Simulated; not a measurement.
# Te2Dy6Fe, PBE: a self-consistent calculation at fixed positions

Program: an electronic-structure code (development build), plane waves with its own PAW datasets. The cell is strained, with displaced atoms. It was generated, and needn't be a real material.

## Input

Lengths are in Å, energies in eV and positions fractional. Keys for the starting density, mixing and convergence are left out.

```yaml
crystal:
  lattice:
    - [8.369188, 0.037187, -0.017313]
    - [-4.15239, 7.234541, 0.028292]
    - [-0.008431, 0.011041, 4.060743]
  atoms:
    - { symbol: Te, position: [0.338606, 0.672196, 0.00433] }
    - { symbol: Te, position: [0.663068, 0.328006, 0.002607] }
    - { symbol: Dy, position: [0.604633, 0.004872, 0.507929] }
    - { symbol: Dy, position: [0.399704, 0.40235, 0.496346] }
    - { symbol: Dy, position: [0.997525, 0.605907, 0.492025] }
    - { symbol: Fe, position: [0.9887, 0.995541, 0.495623] }
    - { symbol: Dy, position: [0.245804, 0.005617, 0.996977] }
    - { symbol: Dy, position: [0.753644, 0.76141, 0.99311] }
    - { symbol: Dy, position: [0.002816, 0.231699, 0.992914] }
kpoints:
  mp_grid: { grid: [3, 3, 5], shift: [0.5, 0.0, 0.5] }
magnetization:
  spin_polarized: false
scf:
  occupations: { method: fermi_dirac }
  lower_state_search: "off"
hamiltonian:
  pseudopotentials: { kind: paw }
  xc: pbe
basis:
  ecutwfc: 420
```

## Result

- Free energy: -82057.3050 eV per cell, -9117.4783 eV per atom (its zero depends on the PAW datasets)
- Energy extrapolated to zero smearing: -82055.0486 eV per cell
- Valence electrons: 168
- k-points at the start of the run: 23
- Spin: not polarised

Electrons near each atom are the smooth valence density's integral over a sphere (radii in Å: Te 1.40, Dy 1.40, Fe 1.40). The spheres may overlap, only waves up to 11 Å⁻¹ are summed, and the values aren't ionic charges.

| Atom | Electrons |
|---|---|
| Te 1 | 14.24 |
| Te 2 | 14.24 |
| Dy 3 | 17.91 |
| Dy 4 | 17.90 |
| Dy 5 | 17.89 |
| Fe 6 | 15.56 |
| Dy 7 | 17.95 |
| Dy 8 | 17.97 |
| Dy 9 | 17.97 |

Long-wave Fourier components of the smooth valence density, as the integral over the cell of the density times exp(-iG·r), in electrons:

| h k l | d, Å | Re | Im |
|---|---|---|---|
| 1 0 0 | 7.277 | 8.20 | 1.52 |
| 0 1 0 | 7.253 | 12.2 | 0.06 |
| 1 -1 0 | 7.221 | 11.6 | 1.01 |
| 1 1 0 | 4.203 | 4.04 | 5.61 |
| 2 -1 0 | 4.184 | 4.05 | -3.37 |
| 1 -2 0 | 4.171 | 3.66 | 5.57 |
| 0 0 1 | 4.061 | 10.1 | 0.38 |
| 2 0 0 | 3.639 | 10.6 | 1.53 |
| 0 2 0 | 3.626 | 9.07 | -2.81 |
| 2 -2 0 | 3.611 | 9.83 | 5.45 |
| 0 1 1 | 3.551 | 3.03 | 0.86 |
| 1 -1 -1 | 3.549 | 2.80 | 0.20 |
| 1 0 -1 | 3.547 | 0.48 | -1.17 |
| 1 0 1 | 3.545 | -1.54 | -2.06 |

This state isn't known to be the ground state. Spin polarisation was switched off, and a magnetic state may lie much lower.
